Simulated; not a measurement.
# Ru3Zr3Si2, PBE: a self-consistent calculation at fixed positions

Program: an electronic-structure code (development build), plane waves with its own PAW datasets. The cell is a crystal's, with a point defect. It was generated, and needn't be a real material.

## Input

Lengths are in Å, energies in eV and positions fractional. Keys for the starting density, mixing and convergence are left out.

```yaml
crystal:
  lattice:
    - [3.325181, 5.763309, -0.000183]
    - [-3.327804, 5.764823, 0.0019]
    - [-0.001144, 0.000544, 3.654789]
  atoms:
    - { symbol: Ru, position: [0.254011, 0.748951, 0.00471] }
    - { symbol: Ru, position: [0.752652, 0.994178, 0.997161] }
    - { symbol: Ru, position: [0.994805, 0.250937, 0.990981] }
    - { symbol: Zr, position: [0.56703, 0.43121, 0.500124] }
    - { symbol: Zr, position: [0.427474, 0.994944, 0.497778] }
    - { symbol: Zr, position: [0.990621, 0.584275, 0.520216] }
    - { symbol: Si, position: [0.324451, 0.341471, 0.9993] }
    - { symbol: Si, position: [0.657783, 0.669398, 0.001493] }
kpoints:
  mp_grid: { grid: [3, 3, 5], shift: [0.0, 0.0, 0.5] }
magnetization:
  spin_polarized: false
scf:
  occupations: { method: fermi_dirac }
  lower_state_search: "off"
hamiltonian:
  pseudopotentials: { kind: paw }
  xc: pbe
basis:
  ecutwfc: 420
```

## Result

- Free energy: -31463.8353 eV per cell, -3932.9794 eV per atom (its zero depends on the PAW datasets)
- Energy extrapolated to zero smearing: -31463.7446 eV per cell
- Valence electrons: 92
- k-points at the start of the run: 23
- Spin: not polarised

Electrons near each atom are the smooth valence density's integral over a sphere (radii in Å: Ru 1.40, Zr 1.40, Si 1.40). The spheres may overlap, only waves up to 11 Å⁻¹ are summed, and the values aren't ionic charges.

| Atom | Electrons |
|---|---|
| Ru 1 | 15.17 |
| Ru 2 | 15.09 |
| Ru 3 | 15.07 |
| Zr 4 | 10.17 |
| Zr 5 | 10.14 |
| Zr 6 | 10.14 |
| Si 7 | 3.85 |
| Si 8 | 3.97 |

Long-wave Fourier components of the smooth valence density, as its integral over the cell times exp(-iG·r), in electrons:

| h k l | d, Å | Re | Im |
|---|---|---|---|
| 1 1 0 | 5.764 | 3.64 | -0.37 |
| 0 1 0 | 5.763 | 3.22 | 1.76 |
| 1 0 0 | 5.761 | 2.98 | 0.57 |
| 0 0 1 | 3.655 | 15.5 | 1.34 |
| 1 2 0 | 3.328 | -16.3 | 9.24 |
| 2 1 0 | 3.327 | -15.8 | -10.3 |
| 1 -1 0 | 3.326 | -14.7 | 10.4 |
| 0 1 1 | 3.087 | 13.6 | -0.87 |
| 1 1 1 | 3.087 | 13.4 | -1.05 |
| 1 0 -1 | 3.087 | 14.1 | -1.35 |
| 1 1 -1 | 3.086 | 13.4 | 0.75 |
| 1 0 1 | 3.086 | 13.0 | 1.52 |
| 0 1 -1 | 3.086 | 12.7 | 0.32 |
| 2 2 0 | 2.882 | 1.90 | -1.03 |

This state isn't known to be the ground state.
